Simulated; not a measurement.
# Se4Ni6, PBE: a self-consistent calculation at fixed positions

Program: an electronic-structure code (development build), plane waves with its own PAW datasets. The cell is disordered. It was generated, and needn't be a real material.

## Input

Lengths are in Å, energies in eV and positions fractional. Keys for the starting density, mixing and convergence are left out.

```yaml
crystal:
  lattice:
    - [5.508456, -0.169553, -0.526391]
    - [-0.599696, 5.483332, -0.071046]
    - [0.584246, -1.173245, 5.481946]
  atoms:
    - { symbol: Se, position: [0.660572, 0.655196, 0.752553] }
    - { symbol: Se, position: [0.331749, 0.268452, 0.499682] }
    - { symbol: Se, position: [0.876479, 0.982715, 0.100888] }
    - { symbol: Se, position: [0.130212, 0.657339, 0.720773] }
    - { symbol: Ni, position: [0.175267, 0.2961, 0.930028] }
    - { symbol: Ni, position: [0.651096, 0.328312, 0.009546] }
    - { symbol: Ni, position: [0.840765, 0.257727, 0.530363] }
    - { symbol: Ni, position: [0.350868, 0.95428, 0.091058] }
    - { symbol: Ni, position: [0.006053, 0.62675, 0.270701] }
    - { symbol: Ni, position: [0.475746, 0.663328, 0.344867] }
kpoints:
  mp_grid: { grid: [4, 4, 4], shift: [0.0, 0.5, 0.0] }
magnetization:
  spin_polarized: false
scf:
  occupations: { method: fermi_dirac }
  lower_state_search: "off"
hamiltonian:
  pseudopotentials: { kind: paw }
  xc: pbe
basis:
  ecutwfc: 420
```

## Result

- Free energy: -56910.2918 eV per cell, -5691.0292 eV per atom (its zero depends on the PAW datasets)
- Energy extrapolated to zero smearing: -56910.0897 eV per cell
- Valence electrons: 172
- k-points at the start of the run: 32
- Spin: not polarised

Electrons near each atom are the smooth valence density's integral over a sphere (radii in Å: Se 1.40, Ni 1.38). The spheres may overlap, only waves up to 11 Å⁻¹ are summed, and the values aren't ionic charges.

| Atom | Electrons |
|---|---|
| Se 1 | 15.05 |
| Se 2 | 14.98 |
| Se 3 | 15.04 |
| Se 4 | 15.07 |
| Ni 5 | 17.43 |
| Ni 6 | 17.40 |
| Ni 7 | 17.33 |
| Ni 8 | 17.50 |
| Ni 9 | 17.37 |
| Ni 10 | 17.36 |

Long-wave Fourier components of the smooth valence density, as its integral over the cell times exp(-iG·r), in electrons:

| h k l | d, Å | Re | Im |
|---|---|---|---|
| 0 0 1 | 5.484 | 12.5 | -10.3 |
| 1 0 0 | 5.483 | 2.39 | -4.61 |
| 0 1 0 | 5.317 | -20.6 | -5.32 |
| 0 1 -1 | 4.351 | 8.60 | 9.17 |
| 1 -1 0 | 4.109 | -4.53 | -0.90 |
| 1 0 -1 | 3.907 | 1.39 | -5.27 |
| 1 0 1 | 3.848 | -1.59 | 2.07 |
| 1 -1 1 | 3.588 | -0.32 | -4.42 |
| 1 1 0 | 3.579 | 2.54 | -6.47 |
| 0 1 1 | 3.441 | 31.0 | -17.4 |
| 1 1 -1 | 3.253 | -5.08 | 5.68 |
| 1 -1 -1 | 3.053 | 5.99 | -22.3 |
| 1 1 1 | 2.794 | -1.89 | -6.30 |
| 0 0 2 | 2.742 | 14.7 | -5.81 |

This state isn't known to be the ground state.
